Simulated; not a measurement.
# Te2OsSc6, PBE: a self-consistent calculation at fixed positions

Program: an electronic-structure code (development build), plane waves with its own PAW datasets. The cell is strained, with displaced atoms. It was generated, and needn't be a real material.

## Input

Lengths are in Å, energies in eV and positions fractional. Keys for the starting density, mixing and convergence are left out.

```yaml
crystal:
  lattice:
    - [7.730289, 0.035737, 0.008635]
    - [-3.834195, 6.579174, -0.015023]
    - [0.004375, -0.006263, 3.934715]
  atoms:
    - { symbol: Te, position: [0.315747, 0.670218, 0.063462] }
    - { symbol: Te, position: [0.656439, 0.33742, 0.007211] }
    - { symbol: Os, position: [0.015612, 0.996732, 0.497518] }
    - { symbol: Sc, position: [0.615296, 0.022049, 0.442684] }
    - { symbol: Sc, position: [0.41062, 0.390246, 0.485479] }
    - { symbol: Sc, position: [0.019709, 0.610115, 0.539521] }
    - { symbol: Sc, position: [0.252487, 0.992084, 0.029287] }
    - { symbol: Sc, position: [0.761664, 0.740517, 0.018204] }
    - { symbol: Sc, position: [0.993403, 0.224881, 0.988801] }
kpoints:
  mp_grid: { grid: [3, 3, 5], shift: [0.5, 0.0, 0.0] }
magnetization:
  spin_polarized: false
scf:
  occupations: { method: fermi_dirac }
  lower_state_search: "off"
hamiltonian:
  pseudopotentials: { kind: paw }
  xc: pbe
basis:
  ecutwfc: 420
```

## Result

- Free energy: -38164.7799 eV per cell, -4240.5311 eV per atom (its zero depends on the PAW datasets)
- Energy extrapolated to zero smearing: -38164.6207 eV per cell
- Valence electrons: 114
- k-points at the start of the run: 23
- Spin: not polarised

Electrons near each atom are the smooth valence density's integral over a sphere (radii in Å: Te 1.40, Os 1.40, Sc 1.40). The spheres may overlap, only waves up to 11 Å⁻¹ are summed, and the values aren't ionic charges.

| Atom | Electrons |
|---|---|
| Te 1 | 14.31 |
| Te 2 | 14.34 |
| Os 3 | 14.86 |
| Sc 4 | 9.51 |
| Sc 5 | 9.52 |
| Sc 6 | 9.55 |
| Sc 7 | 9.78 |
| Sc 8 | 9.64 |
| Sc 9 | 9.65 |

Long-wave Fourier components of the smooth valence density, as its integral over the cell times exp(-iG·r), in electrons:

| h k l | d, Å | Re | Im |
|---|---|---|---|
| 1 0 0 | 6.697 | 5.15 | -2.16 |
| 1 -1 0 | 6.643 | 3.13 | -5.75 |
| 0 1 0 | 6.597 | 5.45 | -0.09 |
| 0 0 1 | 3.935 | 11.0 | -8.51 |
| 2 -1 0 | 3.865 | 15.9 | 3.97 |
| 1 1 0 | 3.838 | 20.1 | 4.12 |
| 1 -2 0 | 3.807 | 14.0 | 4.57 |
| 1 0 1 | 3.393 | -10.7 | 7.68 |
| 1 0 -1 | 3.392 | -6.07 | -4.86 |
| 1 -1 1 | 3.391 | -5.79 | 1.26 |
| 0 1 -1 | 3.384 | -11.2 | 3.18 |
| 1 -1 -1 | 3.380 | -12.0 | -2.38 |
| 0 1 1 | 3.374 | -5.92 | -1.64 |
| 2 0 0 | 3.348 | 2.49 | -4.45 |

This state isn't known to be the ground state.
